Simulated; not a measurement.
# C2Br6F6Si2, a composed functional: a self-consistent calculation at fixed positions

Program: an electronic-structure code (development build), plane waves with its own PAW datasets. The cell is a known structure type with other elements put in, then strained and with its atoms displaced. It was generated, and needn't be a real material.

## Input

Lengths are in Å, energies in eV and positions fractional. Keys for the starting density, mixing and convergence are left out.

```yaml
crystal:
  lattice:
    - [6.194112, 4.68375, -0.003045]
    - [6.227967, -4.725763, 0.201705]
    - [0.209126, 0.134663, -6.567877]
  atoms:
    - { symbol: C, position: [0.346067, 0.343461, 0.236539] }
    - { symbol: C, position: [0.642136, 0.652425, 0.756522] }
    - { symbol: Br, position: [0.289553, 0.949718, 0.196176] }
    - { symbol: Br, position: [0.044483, 0.695108, 0.81227] }
    - { symbol: Br, position: [0.703857, 0.029059, 0.779391] }
    - { symbol: Br, position: [0.948555, 0.312013, 0.198839] }
    - { symbol: F, position: [0.360803, 0.371789, 0.01723] }
    - { symbol: F, position: [0.625797, 0.626736, 0.977727] }
    - { symbol: Br, position: [0.170732, 0.176143, 0.631436] }
    - { symbol: Br, position: [0.833073, 0.84704, 0.338837] }
    - { symbol: Si, position: [0.187559, 0.208085, 0.320007] }
    - { symbol: Si, position: [0.811681, 0.810615, 0.663247] }
    - { symbol: F, position: [0.526564, 0.289698, 0.330484] }
    - { symbol: F, position: [0.702983, 0.482199, 0.685814] }
    - { symbol: F, position: [0.501528, 0.71452, 0.677841] }
    - { symbol: F, position: [0.280761, 0.51134, 0.316029] }
kpoints:
  mp_grid: { grid: [3, 3, 3], shift: [0.0, 0.5, 0.5] }
magnetization:
  spin_polarized: false
scf:
  occupations: { method: fermi_dirac }
  lower_state_search: "off"
hamiltonian:
  pseudopotentials: { kind: paw }
  xc: { exchange: r2scan, correlation: pbe }
basis:
  ecutwfc: 500
```

## Result

- Free energy: -23394.3437 eV per cell, -1462.1465 eV per atom (its zero depends on the PAW datasets)
- Energy extrapolated to zero smearing: -23394.3437 eV per cell
- Valence electrons: 100
- k-points at the start of the run: 14
- Spin: not polarised

Electrons near each atom are the smooth valence density's integral over a sphere (radii in Å: C 1.06, Br 1.40, F 0.96, Si 1.40). The spheres may overlap, only waves up to 11 Å⁻¹ are summed, and the values aren't ionic charges.

| Atom | Electrons |
|---|---|
| C 1 | 4.68 |
| C 2 | 5.74 |
| Br 3 | 6.29 |
| Br 4 | 6.30 |
| Br 5 | 6.54 |
| Br 6 | 6.34 |
| F 7 | 6.76 |
| F 8 | 6.78 |
| Br 9 | 6.29 |
| Br 10 | 6.22 |
| Si 11 | 4.70 |
| Si 12 | 4.79 |
| F 13 | 6.73 |
| F 14 | 6.90 |
| F 15 | 7.06 |
| F 16 | 6.86 |

Long-wave Fourier components of the smooth valence density, as its integral over the cell times exp(-iG·r), in electrons:

| h k l | d, Å | Re | Im |
|---|---|---|---|
| 0 1 0 | 7.526 | -14.3 | 0.05 |
| 1 0 0 | 7.469 | -13.2 | 0.67 |
| 0 0 1 | 6.566 | -0.57 | -0.34 |
| 1 1 0 | 6.211 | -5.48 | 0.43 |
| 1 0 1 | 5.040 | -22.8 | -3.01 |
| 0 1 -1 | 5.008 | 14.4 | 1.91 |
| 0 1 1 | 4.890 | -24.5 | 1.44 |
| 1 0 -1 | 4.829 | 16.9 | 0.64 |
| 1 -1 0 | 4.702 | 25.6 | 1.15 |
| 1 1 1 | 4.549 | 14.0 | -1.32 |
| 1 1 -1 | 4.476 | -14.6 | 0.30 |
| 1 -1 1 | 3.901 | 1.17 | 0.96 |
| 1 2 0 | 3.801 | 2.82 | 1.14 |
| 2 1 0 | 3.778 | 2.83 | 3.37 |

This state isn't known to be the ground state.
